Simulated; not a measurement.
# FeCl2, a composed functional: a self-consistent calculation at fixed positions

Program: an electronic-structure code (development build), plane waves with its own PAW datasets. The system is an isolated atom, molecule or cluster in a periodic box.

## Input

Lengths are in Å, energies in eV and positions fractional. Keys for the starting density, mixing and convergence are left out.

```yaml
crystal:
  lattice:
    - [9.090536, 0.0, 0.0]
    - [0.0, 11.330667, 0.0]
    - [0.0, 0.0, 9.192188]
  atoms:
    - { symbol: Fe, position: [0.437047262, 0.496846573, 0.567785847] }
    - { symbol: Cl, position: [0.460375871, 0.649359243, 0.432214153] }
    - { symbol: Cl, position: [0.562952738, 0.350640757, 0.474297937] }
kpoints:
  mp_grid: { grid: [1, 1, 1], shift: [0.0, 0.0, 0.0] }
magnetization:
  spin_polarized: false
scf:
  occupations: { method: fermi_dirac }
  lower_state_search: "off"
hamiltonian:
  pseudopotentials: { kind: paw }
  xc: { exchange: r2scan, correlation: pbesol }
basis:
  ecutwfc: 500
```

## Result

- Free energy: -6661.0204 eV per cell, -2220.3401 eV per atom (its zero depends on the PAW datasets)
- Energy extrapolated to zero smearing: -6660.9984 eV per cell
- Valence electrons: 30
- k-points at the start of the run: 1
- Spin: not polarised

Electrons near each atom are the smooth valence density's integral over a sphere (radii in Å: Fe 1.40, Cl 1.28). The spheres may overlap, only waves up to 11 Å⁻¹ are summed, and the values aren't ionic charges.

| Atom | Electrons |
|---|---|
| Fe 1 | 15.24 |
| Cl 2 | 6.26 |
| Cl 3 | 6.23 |

Long-wave Fourier components of the smooth valence density, as its integral over the cell times exp(-iG·r), in electrons:

| h k l | d, Å | Re | Im |
|---|---|---|---|
| 0 1 0 | 11.331 | -23.2 | -0.30 |
| 0 0 1 | 9.192 | -26.3 | 2.22 |
| 1 0 0 | 9.091 | -26.4 | -4.75 |
| 0 1 1 | 7.138 | 21.8 | -3.07 |
| 0 1 -1 | 7.138 | 19.0 | 4.34 |
| 1 1 0 | 7.091 | 23.7 | 5.05 |
| 1 -1 0 | 7.091 | 17.4 | 4.93 |
| 1 0 1 | 6.464 | 25.2 | 2.01 |
| 1 0 -1 | 6.464 | 21.2 | 6.03 |
| 0 2 0 | 5.665 | 10.4 | 0.54 |
| 1 1 1 | 5.614 | -24.2 | -2.14 |
| 1 1 -1 | 5.614 | -17.5 | -7.21 |
| 1 -1 1 | 5.614 | -16.0 | 0.19 |
| 1 -1 -1 | 5.614 | -14.5 | -8.03 |

A later search on this cell and these settings reached a state 20 meV per atom lower, so the state above isn't the ground state.
